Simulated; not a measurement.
# SeHg2, r2SCAN: a self-consistent calculation at fixed positions

Program: an electronic-structure code (development build), plane waves with its own PAW datasets. The cell is a known structure type with other elements put in, then strained and with its atoms displaced. It was generated, and needn't be a real material.

## Input

Lengths are in Å, energies in eV and positions fractional. Keys for the starting density, mixing and convergence are left out.

```yaml
crystal:
  lattice:
    - [4.874556, 0.039494, -0.033663]
    - [0.039494, 4.881099, -0.025864]
    - [-0.022176, -0.017038, 3.146732]
  atoms:
    - { symbol: Se, position: [0.048822, 0.973491, 0.933881] }
    - { symbol: Hg, position: [0.073694, 0.527654, 0.534113] }
    - { symbol: Hg, position: [0.51766, 0.970205, 0.535132] }
kpoints:
  mp_grid: { grid: [4, 4, 6], shift: [0.0, 0.0, 0.5] }
magnetization:
  spin_polarized: false
scf:
  occupations: { method: methfessel_paxton, width: 0.066 }
  lower_state_search: "off"
hamiltonian:
  pseudopotentials: { kind: paw }
  xc: r2scan
basis:
  ecutwfc: 500
```

## Result

- Free energy: -33131.8478 eV per cell, -11043.9493 eV per atom (its zero depends on the PAW datasets)
- Energy extrapolated to zero smearing: -33131.8475 eV per cell
- Valence electrons: 56
- k-points at the start of the run: 48
- Spin: not polarised

Electrons near each atom are the smooth valence density's integral over a sphere (radii in Å: Se 1.40, Hg 1.40). The spheres may overlap, only waves up to 11 Å⁻¹ are summed, and the values aren't ionic charges.

| Atom | Electrons |
|---|---|
| Se 1 | 15.04 |
| Hg 2 | 18.61 |
| Hg 3 | 18.60 |

Long-wave Fourier components of the smooth valence density, as its integral over the cell times exp(-iG·r), in electrons:

| h k l | d, Å | Re | Im |
|---|---|---|---|
| 0 1 0 | 4.880 | 13.4 | 8.15 |
| 1 0 0 | 4.874 | 11.3 | -9.61 |
| 1 1 0 | 3.477 | -13.4 | 5.59 |
| 1 -1 0 | 3.421 | -16.0 | 2.67 |
| 0 0 1 | 3.146 | -15.2 | 10.1 |
| 1 0 -1 | 2.660 | 7.76 | -2.59 |
| 0 1 -1 | 2.657 | 10.5 | -6.44 |
| 0 1 1 | 2.632 | 7.44 | 1.61 |
| 1 0 1 | 2.627 | 11.6 | 4.41 |
| 0 2 0 | 2.440 | 27.9 | 3.32 |
| 2 0 0 | 2.437 | 23.7 | -15.8 |
| 1 1 -1 | 2.353 | 25.9 | -5.90 |
| 1 -1 -1 | 2.319 | 24.8 | -8.39 |
| 1 -1 1 | 2.313 | 25.6 | -9.92 |

This state isn't known to be the ground state.
